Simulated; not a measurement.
# CoSe, PBE +U with spin-orbit coupling: a self-consistent calculation at fixed positions

Program: an electronic-structure code (development build), plane waves with its own PAW datasets. The cell is a known structure type with other elements put in, then strained and with its atoms displaced. It was generated, and needn't be a real material.

## Input

Lengths are in Å, energies in eV and positions fractional. Keys for the starting density, mixing and convergence are left out.

```yaml
crystal:
  lattice:
    - [0.001086, 2.497248, 2.485941]
    - [2.507527, -0.005833, 2.49286]
    - [2.49903, 2.49567, 0.002663]
  atoms:
    - { symbol: Co, position: [0.994286, 0.003873, 0.059132], spin: 3, spin_axis: [0.70758, 0.70663, 0.00075] }
    - { symbol: Se, position: [0.499447, 0.517776, 0.481219] }
kpoints:
  mp_grid: { grid: [6, 6, 6], shift: [0.0, 0.0, 0.0] }
magnetization:
  noncollinear: true
  spin_orbit: true
scf:
  occupations: { method: fermi_dirac, width: 0.0811 }
hamiltonian:
  pseudopotentials: { kind: paw_fr }
  xc: pbe
  hubbard:
    projectors: all-electron-ortho-atomic
    sites: [{ species: Co, l: d, u_eff: 2.45 }]
basis:
  ecutwfc: 420
```

## Result

- Free energy: -10594.2466 eV per cell, -5297.1233 eV per atom (its zero depends on the PAW datasets)
- Energy extrapolated to zero smearing: -10594.2375 eV per cell
- Valence electrons: 33
- k-points at the start of the run: 216
- Spin: spinor wavefunctions
- Total spin moment of the cell: about (-0.7, -0.6, 0.5) μB

Electrons near each atom are the smooth valence density's integral over a sphere (radii in Å: Co 1.39, Se 1.40). The spheres may overlap, only waves up to 11 Å⁻¹ are summed, and the values aren't ionic charges. The spin moments are the program's own, under a smooth weight round each atom that overlaps its neighbours', so an atom can show some of a neighbour's spin and they needn't add up to the total.

| Atom | Electrons | Spin moment (x, y, z), μB |
|---|---|---|
| Co 1 | 16.74 | -0.78, -0.69, 0.53 |
| Se 2 | 15.27 | 0.08, 0.07, -0.06 |

Eigenvalues of the Hubbard occupation matrices (spin and orbital together):

- Co 1 3d: 0.20 0.20 0.84 0.84 0.96 0.96 0.97 0.97 0.97 0.97

Long-wave Fourier components of the smooth valence density, as the integral over the cell of the density times exp(-iG·r), in electrons:

| h k l | d, Å | Re | Im |
|---|---|---|---|
| 0 1 0 | 2.891 | 1.83 | 0.89 |
| 1 1 1 | 2.882 | 0.96 | -4.50 |
| 1 0 0 | 2.880 | 1.76 | 0.41 |
| 0 0 1 | 2.878 | 0.98 | -5.79 |
| 0 1 1 | 2.503 | 20.0 | -4.35 |
| 1 0 1 | 2.499 | 20.1 | -2.63 |
| 1 1 0 | 2.488 | 20.7 | -0.88 |
| 1 -1 0 | 1.771 | 15.4 | 1.30 |
| 1 2 1 | 1.768 | 14.8 | -3.92 |
| 1 1 2 | 1.766 | 13.1 | -4.87 |
| 0 1 -1 | 1.765 | 14.7 | 1.38 |
| 2 1 1 | 1.762 | 14.9 | -2.64 |
| 1 0 -1 | 1.761 | 14.6 | 2.62 |
| 0 2 1 | 1.511 | 0.96 | -2.27 |

This state isn't known to be the ground state.
